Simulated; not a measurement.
# K4H4O4, r2SCAN: a self-consistent calculation at fixed positions

Program: an electronic-structure code (development build), plane waves with its own PAW datasets. The cell is strained, with displaced atoms. It was generated, and needn't be a real material.

## Input

Lengths are in Å, energies in eV and positions fractional. Keys for the starting density, mixing and convergence are left out.

```yaml
crystal:
  lattice:
    - [5.981498, -0.118443, -0.122118]
    - [-0.079096, 4.006484, 0.04588]
    - [-2.872115, 0.138167, 7.53709]
  atoms:
    - { symbol: K, position: [0.759358, 0.255085, 0.044745] }
    - { symbol: K, position: [0.747274, 0.746813, 0.437368] }
    - { symbol: K, position: [0.261474, 0.760425, 0.935896] }
    - { symbol: K, position: [0.269473, 0.262517, 0.55226] }
    - { symbol: H, position: [0.31612, 0.097239, 0.242339] }
    - { symbol: H, position: [0.186591, 0.629795, 0.253919] }
    - { symbol: H, position: [0.682052, 0.873619, 0.775725] }
    - { symbol: H, position: [0.803686, 0.354414, 0.728936] }
    - { symbol: O, position: [0.455705, 0.264842, 0.228159] }
    - { symbol: O, position: [0.034013, 0.78079, 0.294698] }
    - { symbol: O, position: [0.536388, 0.705207, 0.786244] }
    - { symbol: O, position: [0.939572, 0.247602, 0.717385] }
kpoints:
  mp_grid: { grid: [3, 5, 3], shift: [0.0, 0.5, 0.5] }
magnetization:
  spin_polarized: false
scf:
  occupations: { method: fermi_dirac, width: 0.0171 }
  lower_state_search: "off"
hamiltonian:
  pseudopotentials: { kind: paw }
  xc: r2scan
basis:
  ecutwfc: 500
```

## Result

- Free energy: -8512.7652 eV per cell, -709.3971 eV per atom (its zero depends on the PAW datasets)
- Energy extrapolated to zero smearing: -8512.7652 eV per cell
- Valence electrons: 64
- k-points at the start of the run: 23
- Spin: not polarised

Electrons near each atom are the smooth valence density's integral over a sphere (radii in Å: K 1.40, H 0.66, O 0.95). The spheres may overlap, only waves up to 11 Å⁻¹ are summed, and the values aren't ionic charges.

| Atom | Electrons |
|---|---|
| K 1 | 7.86 |
| K 2 | 7.89 |
| K 3 | 7.88 |
| K 4 | 7.86 |
| H 5 | 0.81 |
| H 6 | 0.60 |
| H 7 | 0.78 |
| H 8 | 1.07 |
| O 9 | 5.68 |
| O 10 | 5.58 |
| O 11 | 5.71 |
| O 12 | 5.79 |

Long-wave Fourier components of the smooth valence density, as the integral over the cell of the density times exp(-iG·r), in electrons:

| h k l | d, Å | Re | Im |
|---|---|---|---|
| 0 0 1 | 7.476 | -0.60 | 0.41 |
| 1 0 -1 | 5.559 | -4.90 | 1.12 |
| 1 0 0 | 5.544 | -1.34 | 0.72 |
| 0 1 0 | 4.003 | -1.15 | -0.24 |
| 1 0 -2 | 3.836 | -0.01 | 0.29 |
| 1 0 1 | 3.821 | -3.14 | -0.28 |
| 0 0 2 | 3.738 | -2.99 | 3.28 |
| 0 1 1 | 3.561 | 0.53 | -1.64 |
| 0 1 -1 | 3.498 | -0.09 | 1.72 |
| 1 -1 -1 | 3.320 | -0.83 | 3.20 |
| 1 -1 0 | 3.291 | 1.50 | -0.61 |
| 1 1 0 | 3.202 | 2.63 | -0.57 |
| 1 1 -1 | 3.182 | 0.60 | -4.77 |
| 2 0 -1 | 2.990 | 0.58 | 0.69 |

This state isn't known to be the ground state.
